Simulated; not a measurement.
# O6W2, PBE: a self-consistent calculation at fixed positions

Program: an electronic-structure code (development build), plane waves with its own PAW datasets. The cell is strained, with displaced atoms. It was generated, and needn't be a real material.

## Input

Lengths are in Å, energies in eV and positions fractional. Keys for the starting density, mixing and convergence are left out.

```yaml
crystal:
  lattice:
    - [5.68653612, -0.02293064, 0.00021607]
    - [-0.02293064, 5.47481001, -0.01093018]
    - [0.00014559, -0.00736479, 3.68849034]
  atoms:
    - { symbol: O, position: [0.24820343, 0.24592701, 0.49357936], spin: 0.0 }
    - { symbol: O, position: [0.75750008, 0.74466993, 0.51102948], spin: 0.0 }
    - { symbol: W, position: [0.24255025, 0.25018186, 0.94457648], spin: 1.0 }
    - { symbol: W, position: [0.76458732, 0.75640141, 0.05718496], spin: 1.0 }
    - { symbol: O, position: [0.00769816, 0.00436801, 0.00539885], spin: 0.0 }
    - { symbol: O, position: [0.4949515, 0.00929959, 0.99004591], spin: 0.0 }
    - { symbol: O, position: [0.48007987, 0.50755673, 0.97766167], spin: 0.0 }
    - { symbol: O, position: [0.99248173, 0.50315149, 0.9941274], spin: 0.0 }
kpoints:
  mp_grid: { grid: [3, 4, 5], shift: [0.5, 0.0, 0.5] }
magnetization:
  spin_polarized: true
scf:
  occupations: { method: gaussian, width: 0.0133 }
hamiltonian:
  pseudopotentials: { kind: paw }
  xc: pbe
basis:
  ecutwfc: 420
```

## Result

- Free energy: -24175.0590 eV per cell, -3021.8824 eV per atom (its zero depends on the PAW datasets)
- Energy extrapolated to zero smearing: -24175.0590 eV per cell
- Valence electrons: 64
- k-points at the start of the run: 31
- Spin: collinear, with every site's spin moment under 0.01 μB

Electrons near each atom are the smooth valence density's integral over a sphere (radii in Å: O 0.95, W 1.40). The spheres may overlap, only waves up to 11 Å⁻¹ are summed, and the values aren't ionic charges.

| Atom | Electrons |
|---|---|
| O 1 | 5.98 |
| O 2 | 5.95 |
| W 3 | 13.74 |
| W 4 | 13.43 |
| O 5 | 5.78 |
| O 6 | 5.67 |
| O 7 | 5.66 |
| O 8 | 5.73 |

Long-wave Fourier components of the smooth valence density, as its integral over the cell times exp(-iG·r), in electrons:

| h k l | d, Å | Re | Im |
|---|---|---|---|
| 1 0 0 | 5.686 | 1.80 | -0.97 |
| 0 1 0 | 5.475 | 0.36 | -0.14 |
| 1 -1 0 | 3.960 | 28.0 | -0.58 |
| 1 1 0 | 3.928 | -27.9 | 0.68 |
| 0 0 1 | 3.688 | 26.0 | 1.09 |
| 1 0 1 | 3.095 | 5.48 | -1.77 |
| 1 0 -1 | 3.094 | -3.96 | 0.27 |
| 0 1 -1 | 3.065 | -4.26 | 0.68 |
| 0 1 1 | 3.053 | 4.91 | -0.90 |
| 2 0 0 | 2.843 | -4.69 | 2.30 |
| 0 2 0 | 2.737 | -4.41 | -1.26 |
| 1 -1 1 | 2.703 | 3.11 | 0.38 |
| 1 -1 -1 | 2.695 | 3.63 | 0.22 |
| 1 1 -1 | 2.693 | -3.72 | 0.67 |

This state isn't known to be the ground state.
